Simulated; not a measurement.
# NdNi5, PBE: a self-consistent calculation at fixed positions

Program: an electronic-structure code (development build), plane waves with its own PAW datasets. The cell is a known structure type with other elements put in, then strained and with its atoms displaced. It was generated, and needn't be a real material.

## Input

Lengths are in Å, energies in eV and positions fractional. Keys for the starting density, mixing and convergence are left out.

```yaml
crystal:
  lattice:
    - [2.549157, 4.436136, -0.018991]
    - [-2.59706, 4.463792, 0.073753]
    - [-0.073258, 0.024974, 3.93474]
  atoms:
    - { symbol: Nd, position: [0.978189, 0.994168, 0.022309] }
    - { symbol: Ni, position: [0.524896, 0.51817, 0.482092] }
    - { symbol: Ni, position: [0.52533, 0.973954, 0.494753] }
    - { symbol: Ni, position: [0.982828, 0.511413, 0.556148] }
    - { symbol: Ni, position: [0.319667, 0.333908, 0.996081] }
    - { symbol: Ni, position: [0.666149, 0.707406, 0.018947] }
kpoints:
  mp_grid: { grid: [4, 4, 5], shift: [0.5, 0.5, 0.5] }
magnetization:
  spin_polarized: false
scf:
  occupations: { method: fermi_dirac }
  lower_state_search: "off"
hamiltonian:
  pseudopotentials: { kind: paw }
  xc: pbe
basis:
  ecutwfc: 420
```

## Result

- Free energy: -36528.9677 eV per cell, -6088.1613 eV per atom (its zero depends on the PAW datasets)
- Energy extrapolated to zero smearing: -36528.5791 eV per cell
- Valence electrons: 104
- k-points at the start of the run: 40
- Spin: not polarised

Electrons near each atom are the smooth valence density's integral over a sphere (radii in Å: Nd 1.40, Ni 1.38). The spheres may overlap, only waves up to 11 Å⁻¹ are summed, and the values aren't ionic charges.

| Atom | Electrons |
|---|---|
| Nd 1 | 11.57 |
| Ni 2 | 17.67 |
| Ni 3 | 17.80 |
| Ni 4 | 17.76 |
| Ni 5 | 17.64 |
| Ni 6 | 17.92 |

Long-wave Fourier components of the smooth valence density, as the integral over the cell of the density times exp(-iG·r), in electrons:

| h k l | d, Å | Re | Im |
|---|---|---|---|
| 0 1 0 | 4.473 | -18.3 | 7.42 |
| 1 1 0 | 4.449 | -26.9 | -1.45 |
| 1 0 0 | 4.433 | -20.5 | 7.30 |
| 0 0 1 | 3.933 | -5.58 | 0.39 |
| 0 1 1 | 3.011 | 10.6 | -7.47 |
| 1 0 -1 | 2.980 | 6.25 | -11.8 |
| 1 1 1 | 2.965 | 0.88 | 1.13 |
| 1 1 -1 | 2.929 | 3.82 | 12.3 |
| 1 0 1 | 2.905 | 9.26 | 0.99 |
| 0 1 -1 | 2.900 | 6.72 | 1.06 |
| 1 2 0 | 2.581 | 17.0 | -1.87 |
| 1 -1 0 | 2.572 | 18.0 | 6.06 |
| 2 1 0 | 2.558 | 17.8 | 2.04 |
| 0 2 0 | 2.237 | 21.7 | 3.88 |

This state isn't known to be the ground state. Spin polarisation was switched off, and a magnetic state may lie much lower.
